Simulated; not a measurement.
# As6Pr8, r2SCAN: a self-consistent calculation at fixed positions

Program: an electronic-structure code (development build), plane waves with its own PAW datasets. The cell is a known structure type with other elements put in, at an estimated volume. It was generated, and needn't be a real material.

## Input

Lengths are in Å, energies in eV and positions fractional. Keys for the starting density, mixing and convergence are left out.

```yaml
crystal:
  lattice:
    - [-4.522339, 4.522339, 4.522339]
    - [4.522339, -4.522339, 4.522339]
    - [4.522339, 4.522339, -4.522339]
  atoms:
    - { symbol: As, position: [0.25, 0.625, 0.375] }
    - { symbol: As, position: [0.375, 0.25, 0.625] }
    - { symbol: As, position: [0.75, 0.875, 0.125] }
    - { symbol: As, position: [0.125, 0.75, 0.875] }
    - { symbol: As, position: [0.625, 0.375, 0.25] }
    - { symbol: As, position: [0.875, 0.125, 0.75] }
    - { symbol: Pr, position: [0.148, 0.148, 0.148] }
    - { symbol: Pr, position: [0.852, 0.5, 0.0] }
    - { symbol: Pr, position: [0.5, 0.0, 0.352] }
    - { symbol: Pr, position: [0.0, 0.852, 0.5] }
    - { symbol: Pr, position: [0.352, 0.5, 0.0] }
    - { symbol: Pr, position: [0.648, 0.648, 0.648] }
    - { symbol: Pr, position: [0.0, 0.352, 0.5] }
    - { symbol: Pr, position: [0.5, 0.0, 0.852] }
kpoints:
  mp_grid: { grid: [3, 3, 3], shift: [0.5, 0.5, 0.5] }
magnetization:
  spin_polarized: false
scf:
  occupations: { method: methfessel_paxton, width: 0.0155 }
  lower_state_search: standard
hamiltonian:
  pseudopotentials: { kind: paw }
  xc: r2scan
basis:
  ecutwfc: 500
```

## Result

- Free energy: -84785.7219 eV per cell, -6056.1230 eV per atom (its zero depends on the PAW datasets)
- Energy extrapolated to zero smearing: -84785.7220 eV per cell
- Valence electrons: 194
- k-points at the start of the run: 4
- Spin: not polarised

Electrons near each atom are the smooth valence density's integral over a sphere (radii in Å: As 1.40, Pr 1.40). The spheres may overlap, only waves up to 11 Å⁻¹ are summed, and the values aren't ionic charges.

| Atom | Electrons |
|---|---|
| As 1 | 14.21 |
| As 2 | 14.21 |
| As 3 | 14.21 |
| As 4 | 14.21 |
| As 5 | 14.21 |
| As 6 | 14.21 |
| Pr 7 | 10.42 |
| Pr 8 | 10.42 |
| Pr 9 | 10.42 |
| Pr 10 | 10.42 |
| Pr 11 | 10.42 |
| Pr 12 | 10.42 |
| Pr 13 | 10.42 |
| Pr 14 | 10.42 |

Long-wave Fourier components of the smooth valence density, as its integral over the cell times exp(-iG·r), in electrons:

| h k l | d, Å | Re | Im |
|---|---|---|---|
| 0 1 1 | 3.692 | 4.56 | 18.6 |
| 0 1 -2 | 3.692 | 4.56 | 18.6 |
| 0 2 -1 | 3.692 | -4.56 | 18.6 |
| 1 0 1 | 3.692 | 4.56 | 18.6 |
| 1 0 -2 | 3.692 | -4.56 | -18.6 |
| 1 1 0 | 3.692 | 4.56 | 18.6 |
| 1 1 -2 | 3.692 | -4.56 | -18.6 |
| 1 -2 0 | 3.692 | 4.56 | 18.6 |
| 1 -2 1 | 3.692 | -4.56 | -18.6 |
| 2 0 -1 | 3.692 | 4.56 | -18.6 |
| 2 -1 0 | 3.692 | -4.56 | 18.6 |
| 2 -1 -1 | 3.692 | -4.56 | 18.6 |
| 0 0 2 | 3.198 | -3.73 | 0.00 |
| 0 2 0 | 3.198 | -3.73 | 0.00 |

This state isn't known to be the ground state.
